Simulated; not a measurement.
# AgCd2Au, PBE: a self-consistent calculation at fixed positions

Program: an electronic-structure code (development build), plane waves with its own PAW datasets. The cell is strained, with displaced atoms. It was generated, and needn't be a real material.

## Input

Lengths are in Å, energies in eV and positions fractional. Keys for the starting density, mixing and convergence are left out.

```yaml
crystal:
  lattice:
    - [-0.000194, 3.388625, 3.394309]
    - [3.406518, 0.00631, 3.387805]
    - [3.423984, 3.399587, -0.011156]
  atoms:
    - { symbol: Ag, position: [0.974224, 0.966358, 0.033664] }
    - { symbol: Cd, position: [0.234853, 0.200511, 0.311032] }
    - { symbol: Cd, position: [0.670997, 0.729571, 0.735582] }
    - { symbol: Au, position: [0.510036, 0.55964, 0.457144] }
kpoints:
  mp_grid: { grid: [5, 5, 5], shift: [0.0, 0.0, 0.5] }
magnetization:
  spin_polarized: false
scf:
  occupations: { method: gaussian, width: 0.0524 }
  lower_state_search: "off"
hamiltonian:
  pseudopotentials: { kind: paw }
  xc: pbe
basis:
  ecutwfc: 420
```

## Result

- Free energy: -37248.2262 eV per cell, -9312.0565 eV per atom (its zero depends on the PAW datasets)
- Energy extrapolated to zero smearing: -37248.2244 eV per cell
- Valence electrons: 78
- k-points at the start of the run: 63
- Spin: not polarised

Electrons near each atom are the smooth valence density's integral over a sphere (radii in Å: Ag 1.40, Cd 1.40, Au 1.40). The spheres may overlap, only waves up to 11 Å⁻¹ are summed, and the values aren't ionic charges.

| Atom | Electrons |
|---|---|
| Ag 1 | 18.06 |
| Cd 2 | 18.83 |
| Cd 3 | 18.91 |
| Au 4 | 17.96 |

Long-wave Fourier components of the smooth valence density, as its integral over the cell times exp(-iG·r), in electrons:

| h k l | d, Å | Re | Im |
|---|---|---|---|
| 0 0 1 | 3.942 | -6.48 | -5.83 |
| 1 0 0 | 3.925 | -5.50 | 1.46 |
| 1 1 1 | 3.925 | 10.5 | 8.60 |
| 0 1 0 | 3.915 | 4.04 | 8.92 |
| 0 1 1 | 3.415 | -2.05 | -3.50 |
| 1 1 0 | 3.397 | -0.62 | -14.8 |
| 1 0 1 | 3.391 | 0.37 | -1.95 |
| 1 0 -1 | 2.415 | 38.9 | 10.4 |
| 1 1 2 | 2.412 | 38.0 | 4.53 |
| 1 2 1 | 2.402 | 35.6 | 11.1 |
| 0 1 -1 | 2.401 | 36.7 | 6.34 |
| 1 -1 0 | 2.400 | 40.5 | 3.95 |
| 2 1 1 | 2.398 | 33.8 | 13.0 |
| 0 1 2 | 2.063 | 8.37 | -3.51 |

This state isn't known to be the ground state.
